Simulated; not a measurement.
# Ba2Ti2O6, r2SCAN: a self-consistent calculation at fixed positions

Program: an electronic-structure code (development build), plane waves with its own PAW datasets. The cell matches entry 1542140 of the Crystallography Open Database, at 0.987 times its volume per atom.

## Input

Lengths are in Å, energies in eV and positions fractional. Keys for the starting density, mixing and convergence are left out.

```yaml
crystal:
  lattice:
    - [3.97816462, 3.97816462, 0.0]
    - [3.97816462, -3.97816462, 0.0]
    - [0.0, 0.0, 3.97816462]
  atoms:
    - { symbol: Ba, position: [0.0, 0.0, 0.0] }
    - { symbol: Ba, position: [0.5, 0.5, 0.0] }
    - { symbol: Ti, position: [0.0, 0.5, 0.5] }
    - { symbol: Ti, position: [0.5, 0.0, 0.5] }
    - { symbol: O, position: [0.25, 0.75, 0.5] }
    - { symbol: O, position: [0.75, 0.25, 0.5] }
    - { symbol: O, position: [0.25, 0.25, 0.5] }
    - { symbol: O, position: [0.75, 0.75, 0.5] }
    - { symbol: O, position: [0.0, 0.5, 0.0] }
    - { symbol: O, position: [0.5, 0.0, 0.0] }
kpoints:
  mp_grid: { grid: [3, 3, 5], shift: [0.0, 0.0, 0.5] }
magnetization:
  spin_polarized: true
scf:
  occupations: { method: fermi_dirac, width: 0.0387 }
hamiltonian:
  pseudopotentials: { kind: paw }
  xc: r2scan
basis:
  ecutwfc: 500
```

## Result

- Free energy: -20367.5727 eV per cell, -2036.7573 eV per atom (its zero depends on the PAW datasets)
- Energy extrapolated to zero smearing: -20367.5727 eV per cell
- Valence electrons: 80
- k-points at the start of the run: 9
- Spin: collinear, with every site's spin moment under 0.01 μB

Electrons near each atom are the smooth valence density's integral over a sphere (radii in Å: Ba 1.40, Ti 1.40, O 0.95). The spheres may overlap, only waves up to 11 Å⁻¹ are summed, and the values aren't ionic charges.

| Atom | Electrons |
|---|---|
| Ba 1 | 7.45 |
| Ba 2 | 7.45 |
| Ti 3 | 11.72 |
| Ti 4 | 11.72 |
| O 5 | 5.76 |
| O 6 | 5.76 |
| O 7 | 5.76 |
| O 8 | 5.76 |
| O 9 | 5.76 |
| O 10 | 5.76 |

Long-wave Fourier components of the smooth valence density, as its integral over the cell times exp(-iG·r), in electrons:

| h k l | d, Å | Re | Im |
|---|---|---|---|
| 0 0 1 | 3.978 | -17.0 | 0.00 |
| 1 1 0 | 3.978 | -17.0 | 0.00 |
| 1 -1 0 | 3.978 | -17.0 | 0.00 |
| 0 2 0 | 2.813 | 10.8 | 0.00 |
| 1 1 1 | 2.813 | 10.8 | 0.00 |
| 1 1 -1 | 2.813 | 10.8 | 0.00 |
| 1 -1 1 | 2.813 | 10.8 | 0.00 |
| 1 -1 -1 | 2.813 | 10.8 | 0.00 |
| 2 0 0 | 2.813 | 10.8 | 0.00 |
| 0 2 1 | 2.297 | 14.1 | 0.00 |
| 0 2 -1 | 2.297 | 14.1 | 0.00 |
| 2 0 1 | 2.297 | 14.1 | 0.00 |
| 2 0 -1 | 2.297 | 14.1 | 0.00 |
| 0 0 2 | 1.989 | 29.4 | 0.00 |

This state isn't known to be the ground state.
